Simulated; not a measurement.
# Ir4, LDA: a self-consistent calculation at fixed positions

Program: an electronic-structure code (development build), plane waves with its own PAW datasets. The cell is a known structure type with other elements put in, at an estimated volume. It was generated, and needn't be a real material.

## Input

Lengths are in Å, energies in eV and positions fractional. Keys for the starting density, mixing and convergence are left out.

```yaml
crystal:
  lattice:
    - [6.68082197, 0.0, 0.0]
    - [0.0, 6.68082197, 0.0]
    - [0.0, 0.0, 6.68082197]
  atoms:
    - { symbol: Ir, position: [0.03, 0.03, 0.03], spin: 1, spin_axis: [0.44721, 0.0, 0.89443] }
    - { symbol: Ir, position: [0.47, 0.97, 0.53], spin: 1, spin_axis: [0.44721, 0.0, -0.89443] }
    - { symbol: Ir, position: [0.53, 0.47, 0.97], spin: 1, spin_axis: [0.44721, 0.0, 0.89443] }
    - { symbol: Ir, position: [0.97, 0.53, 0.47], spin: 1, spin_axis: [0.44721, 0.0, -0.89443] }
kpoints:
  mp_grid: { grid: [3, 3, 3], shift: [0.0, 0.0, 0.0] }
magnetization:
  noncollinear: true
  spin_orbit: false
scf:
  occupations: { method: fermi_dirac }
hamiltonian:
  pseudopotentials: { kind: paw }
  xc: lda
basis:
  ecutwfc: 420
```

## Result

- Free energy: -46620.1928 eV per cell, -11655.0482 eV per atom (its zero depends on the PAW datasets)
- Energy extrapolated to zero smearing: -46619.6693 eV per cell
- Valence electrons: 68
- k-points at the start of the run: 8
- Spin: spinor wavefunctions
- Total spin moment of the cell: about (11.8, 0.0, 0.0) μB

Electrons near each atom are the smooth valence density's integral over a sphere (radii in Å: Ir 1.40). The spheres may overlap, only waves up to 11 Å⁻¹ are summed, and the values aren't ionic charges. The spin moments are the program's own, under a smooth weight round each atom that overlaps its neighbours', so an atom can show some of a neighbour's spin and they needn't add up to the total.

| Atom | Electrons | Spin moment (x, y, z), μB |
|---|---|---|
| Ir 1 | 15.17 | 1.98, 0.00, 0.00 |
| Ir 2 | 15.17 | 1.98, 0.00, 0.00 |
| Ir 3 | 15.17 | 1.98, 0.00, 0.00 |
| Ir 4 | 15.17 | 1.98, 0.00, 0.00 |

Long-wave Fourier components of the smooth valence density, as its integral over the cell times exp(-iG·r), in electrons:

| h k l | d, Å | Re | Im |
|---|---|---|---|
| 0 1 1 | 4.724 | 0.00 | -9.87 |
| 0 1 -1 | 4.724 | 0.00 | -9.87 |
| 1 0 1 | 4.724 | 0.00 | -9.87 |
| 1 0 -1 | 4.724 | 0.00 | 9.87 |
| 1 1 0 | 4.724 | 0.00 | -9.87 |
| 1 -1 0 | 4.724 | 0.00 | -9.87 |
| 1 1 1 | 3.857 | 45.4 | 0.32 |
| 1 1 -1 | 3.857 | 45.4 | -0.32 |
| 1 -1 1 | 3.857 | 45.4 | -0.32 |
| 1 -1 -1 | 3.857 | 45.4 | 0.32 |
| 0 0 2 | 3.340 | 40.2 | 0.00 |
| 0 2 0 | 3.340 | 40.2 | 0.00 |
| 2 0 0 | 3.340 | 40.2 | 0.00 |
| 0 1 2 | 2.988 | 0.00 | -14.2 |

This state isn't known to be the ground state.
